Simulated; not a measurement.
# Rb4Se2O8Li2, PBE: a self-consistent calculation at fixed positions

Program: an electronic-structure code (development build), plane waves with its own PAW datasets. The cell is a known structure type with other elements put in, then strained and with its atoms displaced. It was generated, and needn't be a real material.

## Input

Lengths are in Å, energies in eV and positions fractional. Keys for the starting density, mixing and convergence are left out.

```yaml
crystal:
  lattice:
    - [5.861996, 0.018843, 0.076114]
    - [2.912044, -5.921033, -0.041928]
    - [-0.103612, -0.10824, -8.198975]
  atoms:
    - { symbol: Rb, position: [0.402502, 0.243629, 0.023518] }
    - { symbol: Rb, position: [0.644301, 0.781875, 0.488425] }
    - { symbol: Se, position: [0.301418, 0.385331, 0.548772] }
    - { symbol: Se, position: [0.697999, 0.601561, 0.05255] }
    - { symbol: O, position: [0.159189, 0.689006, 0.519819] }
    - { symbol: O, position: [0.811471, 0.351161, 0.02068] }
    - { symbol: Rb, position: [0.973563, 0.1114, 0.363156] }
    - { symbol: Rb, position: [0.071615, 0.871206, 0.86714] }
    - { symbol: O, position: [0.37627, 0.290779, 0.357038] }
    - { symbol: O, position: [0.642395, 0.709039, 0.863489] }
    - { symbol: Li, position: [0.78388, 0.394897, 0.754631] }
    - { symbol: Li, position: [0.191789, 0.597084, 0.285213] }
    - { symbol: O, position: [0.103767, 0.279423, 0.6591] }
    - { symbol: O, position: [0.868367, 0.701851, 0.14779] }
    - { symbol: O, position: [0.615251, 0.274523, 0.648972] }
    - { symbol: O, position: [0.411875, 0.73125, 0.171315] }
kpoints:
  mp_grid: { grid: [4, 3, 3], shift: [0.0, 0.5, 0.0] }
magnetization:
  spin_polarized: false
scf:
  occupations: { method: fermi_dirac }
  lower_state_search: "off"
hamiltonian:
  pseudopotentials: { kind: paw }
  xc: pbe
basis:
  ecutwfc: 420
```

## Result

- Free energy: -28955.5323 eV per cell, -1809.7208 eV per atom (its zero depends on the PAW datasets)
- Energy extrapolated to zero smearing: -28955.4624 eV per cell
- Valence electrons: 122
- k-points at the start of the run: 19
- Spin: not polarised

Electrons near each atom are the smooth valence density's integral over a sphere (radii in Å: Rb 1.40, Se 1.40, O 0.95, Li 1.40). The spheres may overlap, only waves up to 11 Å⁻¹ are summed, and the values aren't ionic charges.

| Atom | Electrons |
|---|---|
| Rb 1 | 7.47 |
| Rb 2 | 7.48 |
| Se 3 | 16.68 |
| Se 4 | 18.58 |
| O 5 | 5.68 |
| O 6 | 6.00 |
| Rb 7 | 7.48 |
| Rb 8 | 7.46 |
| O 9 | 5.78 |
| O 10 | 5.79 |
| Li 11 | 3.96 |
| Li 12 | 3.57 |
| O 13 | 5.64 |
| O 14 | 5.85 |
| O 15 | 5.67 |
| O 16 | 5.62 |

Long-wave Fourier components of the smooth valence density, as its integral over the cell times exp(-iG·r), in electrons:

| h k l | d, Å | Re | Im |
|---|---|---|---|
| 0 0 1 | 8.195 | -0.97 | -2.37 |
| 0 1 0 | 5.929 | -26.4 | -0.07 |
| 1 0 0 | 5.266 | -7.33 | 1.89 |
| 1 1 0 | 5.242 | -7.08 | -0.92 |
| 0 1 1 | 4.865 | 6.72 | 18.4 |
| 0 1 -1 | 4.744 | -12.3 | 17.4 |
| 1 0 -1 | 4.502 | -3.75 | 25.8 |
| 1 1 -1 | 4.438 | 3.27 | -29.8 |
| 1 1 1 | 4.394 | -1.82 | -25.8 |
| 1 0 1 | 4.362 | -0.82 | 30.4 |
| 0 0 2 | 4.097 | 25.4 | -14.9 |
| 0 1 2 | 3.413 | -17.2 | 19.2 |
| 0 1 -2 | 3.330 | -9.97 | -18.5 |
| 1 0 -2 | 3.290 | -10.3 | -4.95 |

This state isn't known to be the ground state.
